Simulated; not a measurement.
# Si2Pd2Er, a composed functional: a self-consistent calculation at fixed positions

Program: an electronic-structure code (development build), plane waves with its own PAW datasets. The cell is a known structure type with other elements put in, at an estimated volume. It was generated, and needn't be a real material.

## Input

Lengths are in Å, energies in eV and positions fractional. Keys for the starting density, mixing and convergence are left out.

```yaml
crystal:
  lattice:
    - [0.0, 4.0852259, 0.0]
    - [4.0852259, 0.0, 0.0]
    - [2.04261245, 2.04261245, -4.97867819]
  atoms:
    - { symbol: Si, position: [0.378, 0.378, 0.244] }
    - { symbol: Si, position: [0.622, 0.622, 0.756] }
    - { symbol: Pd, position: [0.75, 0.25, 0.5] }
    - { symbol: Pd, position: [0.25, 0.75, 0.5] }
    - { symbol: Er, position: [0.0, 0.0, 0.0] }
kpoints:
  mp_grid: { grid: [5, 5, 4], shift: [0.5, 0.5, 0.5] }
magnetization:
  spin_polarized: false
scf:
  occupations: { method: fermi_dirac, width: 0.0146 }
  lower_state_search: "off"
hamiltonian:
  pseudopotentials: { kind: paw }
  xc:
    exchange: { pbe: { weight: 1.0, kappa: 0.573, mu: 0.2285 } }
    correlation: pbesol
basis:
  ecutwfc: 420
```

## Result

- Free energy: -27343.6731 eV per cell, -5468.7346 eV per atom (its zero depends on the PAW datasets)
- Energy extrapolated to zero smearing: -27343.6605 eV per cell
- Valence electrons: 66
- k-points at the start of the run: 30
- Spin: not polarised

Electrons near each atom are the smooth valence density's integral over a sphere (radii in Å: Si 1.40, Pd 1.40, Er 1.40). The spheres may overlap, only waves up to 11 Å⁻¹ are summed, and the values aren't ionic charges.

| Atom | Electrons |
|---|---|
| Si 1 | 3.79 |
| Si 2 | 3.79 |
| Pd 3 | 17.66 |
| Pd 4 | 17.66 |
| Er 5 | 20.01 |

Long-wave Fourier components of the smooth valence density, as its integral over the cell times exp(-iG·r), in electrons:

| h k l | d, Å | Re | Im |
|---|---|---|---|
| 0 0 1 | 4.979 | -11.7 | 0.00 |
| 0 1 0 | 3.780 | 13.9 | 0.00 |
| 1 0 0 | 3.780 | 13.9 | 0.00 |
| 0 1 1 | 3.780 | 13.9 | 0.00 |
| 1 0 1 | 3.780 | 13.9 | 0.00 |
| 1 1 1 | 2.889 | -6.49 | 0.00 |
| 1 -1 0 | 2.889 | -6.49 | 0.00 |
| 0 1 2 | 2.576 | 13.9 | 0.00 |
| 0 1 -1 | 2.576 | 13.9 | 0.00 |
| 1 0 2 | 2.576 | 13.9 | 0.00 |
| 1 0 -1 | 2.576 | 13.9 | 0.00 |
| 1 1 0 | 2.499 | 32.4 | 0.00 |
| 1 1 2 | 2.499 | 32.4 | 0.00 |
| 1 -1 1 | 2.499 | 32.4 | 0.00 |

This state isn't known to be the ground state.
